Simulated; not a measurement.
# TiCs2Br6, BLYP: a self-consistent calculation at fixed positions

Program: an electronic-structure code (development build), plane waves with its own PAW datasets. The cell is a known structure type with other elements put in, then strained and with its atoms displaced. It was generated, and needn't be a real material.

## Input

Lengths are in Å, energies in eV and positions fractional. Keys for the starting density, mixing and convergence are left out.

```yaml
crystal:
  lattice:
    - [-0.106706, 5.3092, 5.1885]
    - [5.112427, -0.021265, 5.103059]
    - [5.11582, 5.227153, -0.024658]
  atoms:
    - { symbol: Ti, position: [0.995364, 0.994009, 0.012735] }
    - { symbol: Cs, position: [0.255641, 0.245264, 0.240223] }
    - { symbol: Cs, position: [0.77515, 0.712118, 0.731365] }
    - { symbol: Br, position: [0.766845, 0.242392, 0.238929] }
    - { symbol: Br, position: [0.254578, 0.749063, 0.212708] }
    - { symbol: Br, position: [0.202716, 0.77659, 0.77776] }
    - { symbol: Br, position: [0.755502, 0.239406, 0.782779] }
    - { symbol: Br, position: [0.234242, 0.251959, 0.755956] }
    - { symbol: Br, position: [0.786379, 0.769633, 0.231007] }
kpoints:
  mp_grid: { grid: [3, 3, 3], shift: [0.0, 0.5, 0.5] }
magnetization:
  spin_polarized: false
scf:
  occupations: { method: fermi_dirac, width: 0.0886 }
  lower_state_search: "off"
hamiltonian:
  pseudopotentials: { kind: paw }
  xc: blyp
basis:
  ecutwfc: 420
```

## Result

- Free energy: -30665.8094 eV per cell, -3407.3122 eV per atom (its zero depends on the PAW datasets)
- Energy extrapolated to zero smearing: -30665.8093 eV per cell
- Valence electrons: 72
- k-points at the start of the run: 14
- Spin: not polarised

Electrons near each atom are the smooth valence density's integral over a sphere (radii in Å: Ti 1.40, Cs 1.40, Br 1.40). The spheres may overlap, only waves up to 11 Å⁻¹ are summed, and the values aren't ionic charges.

| Atom | Electrons |
|---|---|
| Ti 1 | 11.30 |
| Cs 2 | 6.70 |
| Cs 3 | 6.71 |
| Br 4 | 6.15 |
| Br 5 | 6.16 |
| Br 6 | 6.20 |
| Br 7 | 6.17 |
| Br 8 | 6.14 |
| Br 9 | 6.25 |

Long-wave Fourier components of the smooth valence density, as its integral over the cell times exp(-iG·r), in electrons:

| h k l | d, Å | Re | Im |
|---|---|---|---|
| 1 0 0 | 6.111 | 15.2 | 0.27 |
| 0 0 1 | 5.985 | 14.5 | -0.75 |
| 0 1 0 | 5.977 | 11.0 | -0.02 |
| 1 1 1 | 5.945 | 15.1 | -0.22 |
| 1 0 1 | 5.278 | 8.46 | -0.02 |
| 0 1 1 | 5.166 | 8.82 | -1.65 |
| 1 1 0 | 5.157 | 8.60 | 1.99 |
| 1 -1 0 | 3.728 | 8.96 | -2.62 |
| 2 1 1 | 3.710 | 9.31 | 2.29 |
| 1 0 -1 | 3.689 | 9.19 | -1.29 |
| 0 1 -1 | 3.668 | 9.01 | 1.98 |
| 1 1 2 | 3.656 | 9.23 | 0.92 |
| 1 2 1 | 3.612 | 8.50 | 4.49 |
| 2 0 1 | 3.204 | 8.84 | 0.08 |

This state isn't known to be the ground state.
